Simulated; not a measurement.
# Ir2LiO6Ag3, PBE: a self-consistent calculation at fixed positions

Program: an electronic-structure code (development build), plane waves with its own PAW datasets. The cell is a known structure type with other elements put in, then strained and with its atoms displaced. It was generated, and needn't be a real material.

## Input

Lengths are in Å, energies in eV and positions fractional. Keys for the starting density, mixing and convergence are left out.

```yaml
crystal:
  lattice:
    - [2.658361, 4.604476, -0.000487]
    - [2.65492, -4.602486, 0.004683]
    - [1.792396, 0.004268, -6.395204]
  atoms:
    - { symbol: Ir, position: [0.325327, 0.660146, 0.002534] }
    - { symbol: Ir, position: [0.671589, 0.32865, 0.999644] }
    - { symbol: Li, position: [0.004508, 0.003759, 0.999258] }
    - { symbol: O, position: [0.390513, 0.385649, 0.851973] }
    - { symbol: O, position: [0.613858, 0.617222, 0.1467] }
    - { symbol: O, position: [0.709861, 0.06974, 0.832187] }
    - { symbol: O, position: [0.936167, 0.281728, 0.164102] }
    - { symbol: O, position: [0.269455, 0.926569, 0.164766] }
    - { symbol: O, position: [0.074434, 0.720478, 0.834362] }
    - { symbol: Ag, position: [0.819438, 0.180406, 0.503596] }
    - { symbol: Ag, position: [0.178441, 0.824796, 0.499378] }
    - { symbol: Ag, position: [0.503499, 0.499782, 0.49496] }
kpoints:
  mp_grid: { grid: [4, 4, 3], shift: [0.0, 0.5, 0.0] }
magnetization:
  spin_polarized: false
scf:
  occupations: { method: fermi_dirac }
  lower_state_search: "off"
hamiltonian:
  pseudopotentials: { kind: paw }
  xc: pbe
basis:
  ecutwfc: 420
```

## Result

- Free energy: -50244.4598 eV per cell, -4187.0383 eV per atom (its zero depends on the PAW datasets)
- Energy extrapolated to zero smearing: -50244.3120 eV per cell
- Valence electrons: 130
- k-points at the start of the run: 24
- Spin: not polarised

Electrons near each atom are the smooth valence density's integral over a sphere (radii in Å: Ir 1.40, Li 1.40, O 0.95, Ag 1.40). The spheres may overlap, only waves up to 11 Å⁻¹ are summed, and the values aren't ionic charges.

| Atom | Electrons |
|---|---|
| Ir 1 | 16.42 |
| Ir 2 | 16.36 |
| Li 3 | 3.49 |
| O 4 | 5.67 |
| O 5 | 5.67 |
| O 6 | 5.68 |
| O 7 | 5.68 |
| O 8 | 5.65 |
| O 9 | 5.67 |
| Ag 10 | 18.03 |
| Ag 11 | 18.02 |
| Ag 12 | 17.93 |

Long-wave Fourier components of the smooth valence density, as its integral over the cell times exp(-iG·r), in electrons:

| h k l | d, Å | Re | Im |
|---|---|---|---|
| 0 0 1 | 6.397 | -1.06 | -0.31 |
| 1 -1 0 | 4.604 | -17.3 | -0.72 |
| 1 0 0 | 4.474 | -12.4 | -0.10 |
| 0 1 0 | 4.472 | -13.1 | -0.55 |
| 1 0 1 | 4.155 | -8.29 | -0.87 |
| 0 1 1 | 4.151 | -8.17 | 0.62 |
| 1 -1 1 | 3.739 | -6.45 | -0.20 |
| 1 -1 -1 | 3.735 | -6.66 | 2.02 |
| 0 1 -1 | 3.318 | -9.06 | -0.77 |
| 1 0 -1 | 3.317 | -6.61 | -0.62 |
| 0 0 2 | 3.198 | 50.6 | -0.08 |
| 1 0 2 | 2.952 | -8.51 | -1.22 |
| 0 1 2 | 2.949 | -9.60 | -1.47 |
| 1 1 1 | 2.632 | -32.2 | 0.69 |

This state isn't known to be the ground state.
